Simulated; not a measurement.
# As3Ag3Ca3, r2SCAN: a self-consistent calculation at fixed positions

Program: an electronic-structure code (development build), plane waves with its own PAW datasets. The cell is a crystal's, with a point defect. It was generated, and needn't be a real material.

## Input

Lengths are in Å, energies in eV and positions fractional. Keys for the starting density, mixing and convergence are left out.

```yaml
crystal:
  lattice:
    - [7.055307, -0.007153, -0.006693]
    - [-3.533848, 6.124227, -0.00514]
    - [-0.003967, -0.005808, 4.2167]
  atoms:
    - { symbol: As, position: [0.244552, 0.993091, 0.02059] }
    - { symbol: Ag, position: [0.778796, 0.76972, 0.987846] }
    - { symbol: Ag, position: [0.001121, 0.24416, 0.024598] }
    - { symbol: Ca, position: [0.556562, 0.974436, 0.443844] }
    - { symbol: Ca, position: [0.391287, 0.413083, 0.538631] }
    - { symbol: Ca, position: [0.99867, 0.602022, 0.474967] }
    - { symbol: As, position: [0.303738, 0.64732, 0.99832] }
    - { symbol: Ag, position: [0.644101, 0.339018, 0.00238] }
    - { symbol: As, position: [0.996524, 0.980545, 0.470831] }
kpoints:
  mp_grid: { grid: [3, 3, 4], shift: [0.5, 0.0, 0.0] }
magnetization:
  spin_polarized: false
scf:
  occupations: { method: fermi_dirac }
  lower_state_search: "off"
hamiltonian:
  pseudopotentials: { kind: paw }
  xc: r2scan
basis:
  ecutwfc: 500
```

## Result

- Free energy: -42874.2324 eV per cell, -4763.8036 eV per atom (its zero depends on the PAW datasets)
- Energy extrapolated to zero smearing: -42874.1740 eV per cell
- Valence electrons: 132
- k-points at the start of the run: 19
- Spin: not polarised

Electrons near each atom are the smooth valence density's integral over a sphere (radii in Å: As 1.40, Ag 1.40, Ca 1.40). The spheres may overlap, only waves up to 11 Å⁻¹ are summed, and the values aren't ionic charges.

| Atom | Electrons |
|---|---|
| As 1 | 14.15 |
| Ag 2 | 18.24 |
| Ag 3 | 18.18 |
| Ca 4 | 8.51 |
| Ca 5 | 8.52 |
| Ca 6 | 8.58 |
| As 7 | 14.29 |
| Ag 8 | 18.23 |
| As 9 | 14.29 |

Long-wave Fourier components of the smooth valence density, as the integral over the cell of the density times exp(-iG·r), in electrons:

| h k l | d, Å | Re | Im |
|---|---|---|---|
| 0 1 0 | 6.121 | 6.68 | 0.39 |
| 1 -1 0 | 6.118 | 12.1 | -3.36 |
| 1 0 0 | 6.107 | 13.1 | 2.01 |
| 0 0 1 | 4.217 | 37.3 | -6.93 |
| 1 -2 0 | 3.535 | 13.0 | -11.4 |
| 1 1 0 | 3.529 | 14.3 | -3.48 |
| 2 -1 0 | 3.528 | 22.9 | 20.2 |
| 0 1 -1 | 3.477 | -5.97 | 0.75 |
| 1 0 -1 | 3.475 | -2.08 | 8.73 |
| 1 -1 -1 | 3.472 | -3.87 | -3.88 |
| 1 -1 1 | 3.471 | -2.75 | 2.48 |
| 0 1 1 | 3.468 | -8.79 | -11.2 |
| 1 0 1 | 3.465 | -2.99 | 0.76 |
| 0 2 0 | 3.060 | -4.01 | 8.54 |

This state isn't known to be the ground state.
